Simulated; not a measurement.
# LuPd2S4, LDA with spin-orbit coupling: a self-consistent calculation at fixed positions

Program: an electronic-structure code (development build), plane waves with its own PAW datasets. The cell is a known structure type with other elements put in, at an estimated volume. It was generated, and needn't be a real material.

## Input

Lengths are in Å, energies in eV and positions fractional. Keys for the starting density, mixing and convergence are left out.

```yaml
crystal:
  lattice:
    - [0.0, 5.609689, 0.0]
    - [5.609689, 0.0, 0.0]
    - [2.804845, 2.804845, -5.187305]
  atoms:
    - { symbol: Lu, position: [0.0, 0.0, 0.0] }
    - { symbol: Pd, position: [0.0, 0.5, 0.0], spin: 1, spin_axis: [0.42952, 0.42952, -0.79437] }
    - { symbol: Pd, position: [0.5, 0.0, 0.0], spin: 1, spin_axis: [0.42952, 0.42952, -0.79437] }
    - { symbol: S, position: [0.357, 0.357, 0.7622] }
    - { symbol: S, position: [0.643, 0.1192, 0.2378] }
    - { symbol: S, position: [0.8808, 0.8808, 0.7622] }
    - { symbol: S, position: [0.1192, 0.643, 0.2378] }
kpoints:
  mp_grid: { grid: [4, 4, 4], shift: [0.0, 0.0, 0.5] }
magnetization:
  noncollinear: true
  spin_orbit: true
scf:
  occupations: { method: fermi_dirac }
hamiltonian:
  pseudopotentials: { kind: paw_fr }
  xc: lda
basis:
  ecutwfc: 420
```

## Result

- Free energy: -31681.9718 eV per cell, -4525.9960 eV per atom (its zero depends on the PAW datasets)
- Energy extrapolated to zero smearing: -31681.8959 eV per cell
- Valence electrons: 85
- k-points at the start of the run: 32
- Spin: spinor wavefunctions, with every site's spin moment under 0.01 μB

Electrons near each atom are the smooth valence density's integral over a sphere (radii in Å: Lu 1.40, Pd 1.40, S 1.32). The spheres may overlap, only waves up to 11 Å⁻¹ are summed, and the values aren't ionic charges.

| Atom | Electrons |
|---|---|
| Lu 1 | 24.06 |
| Pd 2 | 17.53 |
| Pd 3 | 17.53 |
| S 4 | 5.48 |
| S 5 | 5.48 |
| S 6 | 5.48 |
| S 7 | 5.48 |

Long-wave Fourier components of the smooth valence density, as its integral over the cell times exp(-iG·r), in electrons:

| h k l | d, Å | Re | Im |
|---|---|---|---|
| 0 0 1 | 5.187 | 53.6 | 0.00 |
| 0 1 1 | 4.934 | 22.3 | 0.00 |
| 1 0 1 | 4.934 | 22.3 | 0.00 |
| 0 1 0 | 4.934 | 22.3 | 0.00 |
| 1 0 0 | 4.934 | 22.3 | 0.00 |
| 1 -1 0 | 3.967 | -7.44 | 0.00 |
| 1 1 1 | 3.967 | -7.44 | 0.00 |
| 1 1 2 | 3.151 | -6.19 | -11.1 |
| 1 -1 1 | 3.151 | -6.19 | 11.1 |
| 1 -1 -1 | 3.151 | -6.19 | -11.1 |
| 1 1 0 | 3.151 | -6.19 | 11.1 |
| 0 1 2 | 2.944 | 16.7 | 0.00 |
| 1 0 2 | 2.944 | 16.7 | 0.00 |
| 0 1 -1 | 2.944 | 16.7 | 0.00 |

This state isn't known to be the ground state.
